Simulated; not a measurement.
# RhLiSb2, a composed functional: a self-consistent calculation at fixed positions

Program: an electronic-structure code (development build), plane waves with its own PAW datasets. The cell is a known structure type with other elements put in, at an estimated volume. It was generated, and needn't be a real material.

## Input

Lengths are in Å, energies in eV and positions fractional. Keys for the starting density, mixing and convergence are left out.

```yaml
crystal:
  lattice:
    - [3.75659124, 0.0, 0.0]
    - [-1.87829611, 3.25330754, 0.0]
    - [-1.87829611, 1.08443552, 5.92928261]
  atoms:
    - { symbol: Rh, position: [0.0, 0.0, 0.0] }
    - { symbol: Li, position: [0.5, 0.5, 0.5] }
    - { symbol: Sb, position: [0.25, 0.75, 0.75] }
    - { symbol: Sb, position: [0.75, 0.25, 0.25] }
kpoints:
  mp_grid: { grid: [6, 6, 3], shift: [0.5, 0.5, 0.5] }
magnetization:
  spin_polarized: false
scf:
  occupations: { method: fermi_dirac }
  lower_state_search: "off"
hamiltonian:
  pseudopotentials: { kind: paw }
  xc:
    exchange: { pbe: { weight: 1.0, kappa: 1.07, mu: 0.1716 } }
    correlation: pbe
basis:
  ecutwfc: 420
```

## Result

- Free energy: -19464.2717 eV per cell, -4866.0679 eV per atom (its zero depends on the PAW datasets)
- Energy extrapolated to zero smearing: -19464.2425 eV per cell
- Valence electrons: 50
- k-points at the start of the run: 33
- Spin: not polarised

Electrons near each atom are the smooth valence density's integral over a sphere (radii in Å: Rh 1.40, Li 1.40, Sb 1.40). The spheres may overlap, only waves up to 11 Å⁻¹ are summed, and the values aren't ionic charges.

| Atom | Electrons |
|---|---|
| Rh 1 | 16.52 |
| Li 2 | 3.14 |
| Sb 3 | 13.26 |
| Sb 4 | 13.26 |

Long-wave Fourier components of the smooth valence density, as its integral over the cell times exp(-iG·r), in electrons:

| h k l | d, Å | Re | Im |
|---|---|---|---|
| 0 0 1 | 5.929 | 12.5 | 0.00 |
| 0 1 0 | 3.200 | 9.43 | 0.00 |
| 1 0 0 | 3.200 | 9.43 | 0.00 |
| 1 -1 -1 | 3.200 | 9.42 | 0.00 |
| 0 1 1 | 3.055 | -5.25 | 0.00 |
| 1 0 -1 | 3.055 | -5.25 | 0.00 |
| 1 -1 0 | 3.055 | -5.26 | 0.00 |
| 0 0 2 | 2.965 | -5.03 | 0.00 |
| 1 -1 -2 | 2.626 | 26.8 | 0.00 |
| 0 1 -1 | 2.626 | 26.8 | 0.00 |
| 1 0 1 | 2.626 | 26.8 | 0.00 |
| 0 1 2 | 2.401 | 6.97 | 0.00 |
| 1 0 -2 | 2.401 | 6.97 | 0.00 |
| 1 -1 1 | 2.401 | 6.97 | 0.00 |

This state isn't known to be the ground state.
